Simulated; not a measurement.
# Sr2Cd4, r2SCAN: a self-consistent calculation at fixed positions

Program: an electronic-structure code (development build), plane waves with its own PAW datasets. The cell matches entry 1524728 of the Crystallography Open Database, at 0.969 times its volume per atom.

## Input

Lengths are in Å, energies in eV and positions fractional. Keys for the starting density, mixing and convergence are left out.

```yaml
crystal:
  lattice:
    - [-2.49636617, 3.96173212, 4.18089388]
    - [2.49636617, -3.96173212, 4.18089388]
    - [2.49636617, 3.96173212, -4.18089388]
  atoms:
    - { symbol: Sr, position: [0.3, 0.05, 0.25] }
    - { symbol: Sr, position: [0.7, 0.95, 0.75] }
    - { symbol: Cd, position: [0.89, 0.335, 0.555] }
    - { symbol: Cd, position: [0.28, 0.335, 0.945] }
    - { symbol: Cd, position: [0.11, 0.665, 0.445] }
    - { symbol: Cd, position: [0.72, 0.665, 0.055] }
kpoints:
  mp_grid: { grid: [3, 4, 4], shift: [0.0, 0.0, 0.5] }
magnetization:
  spin_polarized: false
scf:
  occupations: { method: fermi_dirac }
  lower_state_search: "off"
hamiltonian:
  pseudopotentials: { kind: paw }
  xc: r2scan
basis:
  ecutwfc: 500
```

## Result

- Free energy: -40185.2732 eV per cell, -6697.5455 eV per atom (its zero depends on the PAW datasets)
- Energy extrapolated to zero smearing: -40185.2116 eV per cell
- Valence electrons: 100
- k-points at the start of the run: 24
- Spin: not polarised

Electrons near each atom are the smooth valence density's integral over a sphere (radii in Å: Sr 1.40, Cd 1.40). The spheres may overlap, only waves up to 11 Å⁻¹ are summed, and the values aren't ionic charges.

| Atom | Electrons |
|---|---|
| Sr 1 | 8.01 |
| Sr 2 | 8.01 |
| Cd 3 | 18.82 |
| Cd 4 | 18.82 |
| Cd 5 | 18.82 |
| Cd 6 | 18.82 |

Long-wave Fourier components of the smooth valence density, as its integral over the cell times exp(-iG·r), in electrons:

| h k l | d, Å | Re | Im |
|---|---|---|---|
| 0 1 -1 | 5.752 | -16.0 | 0.00 |
| 1 0 0 | 5.752 | 16.0 | 0.00 |
| 0 1 0 | 4.287 | -20.9 | 0.00 |
| 1 0 -1 | 4.287 | -20.9 | 0.00 |
| 1 1 -1 | 4.181 | -20.8 | 0.00 |
| 1 -1 1 | 3.962 | 36.5 | 0.00 |
| 0 2 -1 | 2.971 | 21.2 | 0.00 |
| 1 1 0 | 2.971 | -21.2 | 0.00 |
| 1 1 -2 | 2.971 | 21.2 | 0.00 |
| 2 0 -1 | 2.971 | -21.2 | 0.00 |
| 0 1 -2 | 2.909 | -29.1 | 0.00 |
| 1 0 1 | 2.909 | -29.1 | 0.00 |
| 1 -2 1 | 2.909 | -29.1 | 0.00 |
| 2 -1 0 | 2.909 | -29.1 | 0.00 |

This state isn't known to be the ground state.
